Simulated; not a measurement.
# Cr2Mn2F10, r2SCAN: a self-consistent calculation at fixed positions

Program: an electronic-structure code (development build), plane waves with its own PAW datasets. The cell is a slab in vacuum. It was generated, and needn't be a real material.

## Input

Lengths are in Å, energies in eV and positions fractional. Keys for the starting density, mixing and convergence are left out.

```yaml
crystal:
  lattice:
    - [5.701612, 0.0, 0.0]
    - [-1.47408, -9.654513, 0.0]
    - [0.0, 0.0, 19.75875586]
  atoms:
    - { symbol: Cr, position: [0.182146, 0.155234, 0.4894923] }
    - { symbol: Cr, position: [0.894145, 0.860827, 0.56981097] }
    - { symbol: Mn, position: [0.28805, 0.817573, 0.43566969] }
    - { symbol: Mn, position: [0.018719, 0.515603, 0.5249804] }
    - { symbol: F, position: [0.997148, 0.056884, 0.55189233] }
    - { symbol: F, position: [0.36134, 0.314388, 0.43709475] }
    - { symbol: F, position: [0.085227, 0.307284, 0.54144755] }
    - { symbol: F, position: [0.25255, 0.533702, 0.44778554] }
    - { symbol: F, position: [0.308787, 0.019746, 0.43018903] }
    - { symbol: F, position: [0.119576, 0.764518, 0.52473313] }
    - { symbol: F, position: [0.460957, 0.155446, 0.53630412] }
    - { symbol: F, position: [0.652178, 0.823576, 0.49561283] }
    - { symbol: F, position: [0.916714, 0.168694, 0.43152852] }
    - { symbol: F, position: [0.713873, 0.495408, 0.47652457] }
kpoints:
  mp_grid: { grid: [3, 2, 1], shift: [0.5, 0.0, 0.0] }
magnetization:
  spin_polarized: false
scf:
  occupations: { method: fermi_dirac, width: 0.049 }
  lower_state_search: "off"
hamiltonian:
  pseudopotentials: { kind: paw }
  xc: r2scan
efield:
  axis: 3
  dipole_correction: true
basis:
  ecutwfc: 500
```

## Result

- Free energy: -22656.9369 eV per cell, -1618.3526 eV per atom (its zero depends on the PAW datasets)
- Energy extrapolated to zero smearing: -22656.8160 eV per cell
- Valence electrons: 128
- k-points at the start of the run: 4
- Spin: not polarised

Electrons near each atom are the smooth valence density's integral over a sphere (radii in Å: Cr 1.40, Mn 1.40, F 0.96). The spheres may overlap, only waves up to 11 Å⁻¹ are summed, and the values aren't ionic charges.

| Atom | Electrons |
|---|---|
| Cr 1 | 14.21 |
| Cr 2 | 13.20 |
| Mn 3 | 13.91 |
| Mn 4 | 13.98 |
| F 5 | 6.78 |
| F 6 | 6.58 |
| F 7 | 6.69 |
| F 8 | 6.60 |
| F 9 | 6.71 |
| F 10 | 6.73 |
| F 11 | 6.67 |
| F 12 | 6.66 |
| F 13 | 6.62 |
| F 14 | 6.59 |

Long-wave Fourier components of the smooth valence density, as its integral over the cell times exp(-iG·r), in electrons:

| h k l | d, Å | Re | Im |
|---|---|---|---|
| 0 0 1 | 19.759 | -121 | -4.11 |
| 0 0 2 | 9.879 | 102 | 7.00 |
| 0 1 0 | 9.655 | 12.7 | -0.52 |
| 0 1 1 | 8.674 | -13.1 | 1.87 |
| 0 1 -1 | 8.674 | -8.63 | 0.00 |
| 0 1 2 | 6.905 | 9.62 | -3.77 |
| 0 1 -2 | 6.905 | 2.16 | -0.22 |
| 0 0 3 | 6.586 | -74.6 | -7.75 |
| 1 0 0 | 5.636 | 28.2 | -29.4 |
| 0 1 3 | 5.441 | -3.01 | 5.71 |
| 0 1 -3 | 5.441 | 4.86 | 0.86 |
| 1 0 1 | 5.420 | -37.6 | 37.9 |
| 1 0 -1 | 5.420 | -16.1 | 17.5 |
| 1 -1 0 | 5.223 | 6.35 | -4.84 |

This state isn't known to be the ground state.
